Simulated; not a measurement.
# Sn2Y2Au2, PBE: a self-consistent calculation at fixed positions

Program: an electronic-structure code (development build), plane waves with its own PAW datasets. The cell is strained, with displaced atoms. It was generated, and needn't be a real material.

## Input

Lengths are in Å, energies in eV and positions fractional. Keys for the starting density, mixing and convergence are left out.

```yaml
crystal:
  lattice:
    - [2.32378, 4.020909, -0.045599]
    - [-2.352074, 4.037245, 0.008793]
    - [-0.086509, -0.033797, 7.420196]
  atoms:
    - { symbol: Sn, position: [0.633247, 0.692183, 0.497113] }
    - { symbol: Sn, position: [0.313009, 0.352526, 0.976686] }
    - { symbol: "Y", position: [0.984329, 0.012222, 0.244992] }
    - { symbol: "Y", position: [0.996772, 0.978732, 0.754403] }
    - { symbol: Au, position: [0.68216, 0.628656, 0.058154] }
    - { symbol: Au, position: [0.323576, 0.347338, 0.573631] }
kpoints:
  mp_grid: { grid: [5, 5, 3], shift: [0.0, 0.0, 0.0] }
magnetization:
  spin_polarized: false
scf:
  occupations: { method: gaussian, width: 0.0222 }
  lower_state_search: "off"
hamiltonian:
  pseudopotentials: { kind: paw }
  xc: pbe
basis:
  ecutwfc: 420
```

## Result

- Free energy: -46049.0023 eV per cell, -7674.8337 eV per atom (its zero depends on the PAW datasets)
- Energy extrapolated to zero smearing: -46049.0023 eV per cell
- Valence electrons: 88
- k-points at the start of the run: 38
- Spin: not polarised

Electrons near each atom are the smooth valence density's integral over a sphere (radii in Å: Sn 1.40, Y 1.40, Au 1.40). The spheres may overlap, only waves up to 11 Å⁻¹ are summed, and the values aren't ionic charges.

| Atom | Electrons |
|---|---|
| Sn 1 | 12.39 |
| Sn 2 | 12.45 |
| Y 3 | 8.84 |
| Y 4 | 8.90 |
| Au 5 | 17.98 |
| Au 6 | 17.98 |

Long-wave Fourier components of the smooth valence density, as the integral over the cell of the density times exp(-iG·r), in electrons:

| h k l | d, Å | Re | Im |
|---|---|---|---|
| 0 0 1 | 7.418 | 1.11 | 3.17 |
| 0 1 0 | 4.056 | -14.1 | 0.40 |
| 1 0 0 | 4.031 | -9.20 | -0.77 |
| 1 1 0 | 4.029 | -8.17 | 0.24 |
| 0 0 2 | 3.709 | 24.3 | -17.1 |
| 0 1 1 | 3.583 | 4.70 | 1.81 |
| 1 0 -1 | 3.579 | -8.39 | 7.72 |
| 1 1 -1 | 3.554 | 12.9 | -4.09 |
| 0 1 -1 | 3.536 | -11.8 | 3.59 |
| 1 1 1 | 3.527 | -10.8 | -7.49 |
| 1 0 1 | 3.506 | 14.7 | 5.58 |
| 1 0 -2 | 2.764 | -24.2 | -5.83 |
| 0 1 2 | 2.759 | -26.0 | 9.91 |
| 1 1 -2 | 2.741 | -21.6 | -8.45 |

This state isn't known to be the ground state.
